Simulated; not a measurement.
# Nb4B8Co4, PBE: a self-consistent calculation at fixed positions

Program: an electronic-structure code (development build), plane waves with its own PAW datasets. The cell is strained, with displaced atoms. It was generated, and needn't be a real material.

## Input

Lengths are in Å, energies in eV and positions fractional. Keys for the starting density, mixing and convergence are left out.

```yaml
crystal:
  lattice:
    - [5.783781, -0.085735, -0.061869]
    - [-0.044262, 3.188851, 0.002912]
    - [-0.083912, 0.007649, 8.565468]
  atoms:
    - { symbol: Nb, position: [0.137909, 0.240322, 0.125845] }
    - { symbol: Nb, position: [0.362522, 0.78135, 0.632384] }
    - { symbol: Nb, position: [0.629531, 0.250723, 0.373506] }
    - { symbol: Nb, position: [0.878329, 0.714528, 0.878902] }
    - { symbol: B, position: [0.174969, 0.286236, 0.820121] }
    - { symbol: B, position: [0.330636, 0.713056, 0.310214] }
    - { symbol: B, position: [0.661097, 0.235204, 0.695996] }
    - { symbol: B, position: [0.833891, 0.75004, 0.192833] }
    - { symbol: B, position: [0.242813, 0.25371, 0.401684] }
    - { symbol: B, position: [0.260608, 0.752017, 0.905379] }
    - { symbol: B, position: [0.734931, 0.215847, 0.098317] }
    - { symbol: B, position: [0.765725, 0.748012, 0.591455] }
    - { symbol: Co, position: [0.996854, 0.264504, 0.615176] }
    - { symbol: Co, position: [0.507556, 0.778488, 0.11934] }
    - { symbol: Co, position: [0.492169, 0.223737, 0.88076] }
    - { symbol: Co, position: [0.014606, 0.740729, 0.380842] }
kpoints:
  mp_grid: { grid: [3, 6, 2], shift: [0.0, 0.5, 0.5] }
magnetization:
  spin_polarized: false
scf:
  occupations: { method: fermi_dirac }
  lower_state_search: "off"
hamiltonian:
  pseudopotentials: { kind: paw }
  xc: pbe
basis:
  ecutwfc: 420
```

## Result

- Free energy: -39968.8619 eV per cell, -2498.0539 eV per atom (its zero depends on the PAW datasets)
- Energy extrapolated to zero smearing: -39968.7025 eV per cell
- Valence electrons: 144
- k-points at the start of the run: 18
- Spin: not polarised

Electrons near each atom are the smooth valence density's integral over a sphere (radii in Å: Nb 1.40, B 1.15, Co 1.39). The spheres may overlap, only waves up to 11 Å⁻¹ are summed, and the values aren't ionic charges.

| Atom | Electrons |
|---|---|
| Nb 1 | 11.55 |
| Nb 2 | 11.54 |
| Nb 3 | 11.55 |
| Nb 4 | 11.54 |
| B 5 | 3.45 |
| B 6 | 3.41 |
| B 7 | 3.26 |
| B 8 | 3.35 |
| B 9 | 3.26 |
| B 10 | 3.35 |
| B 11 | 3.27 |
| B 12 | 3.08 |
| Co 13 | 17.51 |
| Co 14 | 17.71 |
| Co 15 | 17.75 |
| Co 16 | 17.70 |

Long-wave Fourier components of the smooth valence density, as its integral over the cell times exp(-iG·r), in electrons:

| h k l | d, Å | Re | Im |
|---|---|---|---|
| 0 0 1 | 8.564 | 0.53 | -0.46 |
| 1 0 0 | 5.781 | 0.14 | -2.41 |
| 1 0 -1 | 4.838 | -24.8 | 0.20 |
| 1 0 1 | 4.747 | -23.8 | 0.39 |
| 0 0 2 | 4.282 | 1.19 | 0.54 |
| 1 0 -2 | 3.475 | 11.6 | 0.32 |
| 1 0 2 | 3.408 | -8.05 | 0.87 |
| 0 1 0 | 3.188 | 2.48 | -0.27 |
| 0 1 1 | 2.989 | 20.0 | -0.37 |
| 0 1 -1 | 2.986 | -13.7 | 1.09 |
| 2 0 0 | 2.891 | 39.4 | -1.66 |
| 0 0 3 | 2.855 | -0.03 | 0.63 |
| 1 -1 0 | 2.826 | -8.05 | -2.20 |
| 1 1 0 | 2.758 | -7.21 | -0.30 |

This state isn't known to be the ground state.
